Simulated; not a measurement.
# Cs3SSeO8H, BLYP: a self-consistent calculation at fixed positions

Program: an electronic-structure code (development build), plane waves with its own PAW datasets. The cell is a crystal's, with a point defect. It was generated, and needn't be a real material.

## Input

Lengths are in Å, energies in eV and positions fractional. Keys for the starting density, mixing and convergence are left out.

```yaml
crystal:
  lattice:
    - [5.360276, 3.150883, -0.001264]
    - [5.336653, -3.110575, -0.026222]
    - [3.188397, -0.018589, -7.624097]
  atoms:
    - { symbol: Cs, position: [0.018621, 0.995928, 0.996191] }
    - { symbol: Cs, position: [0.200646, 0.196974, 0.388536] }
    - { symbol: Cs, position: [0.815488, 0.804763, 0.609305] }
    - { symbol: S, position: [0.435401, 0.428389, 0.757382] }
    - { symbol: Se, position: [0.582095, 0.572898, 0.236051] }
    - { symbol: O, position: [0.693484, 0.294313, 0.291222] }
    - { symbol: O, position: [0.724458, 0.299007, 0.694999] }
    - { symbol: O, position: [0.29611, 0.727386, 0.693637] }
    - { symbol: O, position: [0.264979, 0.70176, 0.312992] }
    - { symbol: O, position: [0.396552, 0.384584, 0.978941] }
    - { symbol: O, position: [0.610067, 0.619406, 0.026619] }
    - { symbol: O, position: [0.300074, 0.284579, 0.732776] }
    - { symbol: O, position: [0.720995, 0.698951, 0.272186] }
    - { symbol: H, position: [0.511283, 0.496244, 0.993668] }
kpoints:
  mp_grid: { grid: [4, 4, 3], shift: [0.5, 0.0, 0.0] }
magnetization:
  spin_polarized: true
scf:
  occupations: { method: fermi_dirac }
hamiltonian:
  pseudopotentials: { kind: paw }
  xc: blyp
total_charge: -1
basis:
  ecutwfc: 420
```

## Result

- Free energy: -28014.1289 eV per cell, -2001.0092 eV per atom (its zero depends on the PAW datasets)
- Energy extrapolated to zero smearing: -28014.0741 eV per cell
- Valence electrons: 99
- k-points at the start of the run: 24
- Spin: collinear, with every site's spin moment under 0.01 μB

Electrons near each atom are the smooth valence density's integral over a sphere (radii in Å: Cs 1.40, S 1.32, Se 1.40, O 0.95, H 0.66). The spheres may overlap, only waves up to 11 Å⁻¹ are summed, and the values aren't ionic charges.

| Atom | Electrons |
|---|---|
| Cs 1 | 6.73 |
| Cs 2 | 6.74 |
| Cs 3 | 6.73 |
| S 4 | 8.13 |
| Se 5 | 19.57 |
| O 6 | 6.12 |
| O 7 | 5.83 |
| O 8 | 5.79 |
| O 9 | 5.76 |
| O 10 | 5.75 |
| O 11 | 5.92 |
| O 12 | 5.78 |
| O 13 | 5.92 |
| H 14 | 0.70 |

Long-wave Fourier components of the smooth valence density, as its integral over the cell times exp(-iG·r), in electrons:

| h k l | d, Å | Re | Im |
|---|---|---|---|
| 0 0 1 | 7.616 | 0.73 | -9.68 |
| 1 0 0 | 5.309 | -22.4 | 4.23 |
| 0 1 0 | 5.261 | -23.4 | 4.43 |
| 1 1 1 | 5.149 | -12.9 | -6.07 |
| 1 1 0 | 4.929 | 21.7 | -7.90 |
| 0 1 1 | 4.840 | 6.98 | 9.29 |
| 1 0 1 | 4.839 | 6.63 | 8.37 |
| 1 0 -1 | 3.993 | -18.2 | -6.55 |
| 0 1 -1 | 3.951 | -16.6 | -9.59 |
| 1 1 2 | 3.814 | -10.3 | 5.31 |
| 0 0 2 | 3.808 | -24.2 | -1.92 |
| 1 1 -1 | 3.556 | 24.6 | 2.87 |
| 0 1 2 | 3.456 | 22.7 | -1.30 |
| 1 0 2 | 3.442 | 23.3 | -3.65 |

This state isn't known to be the ground state.
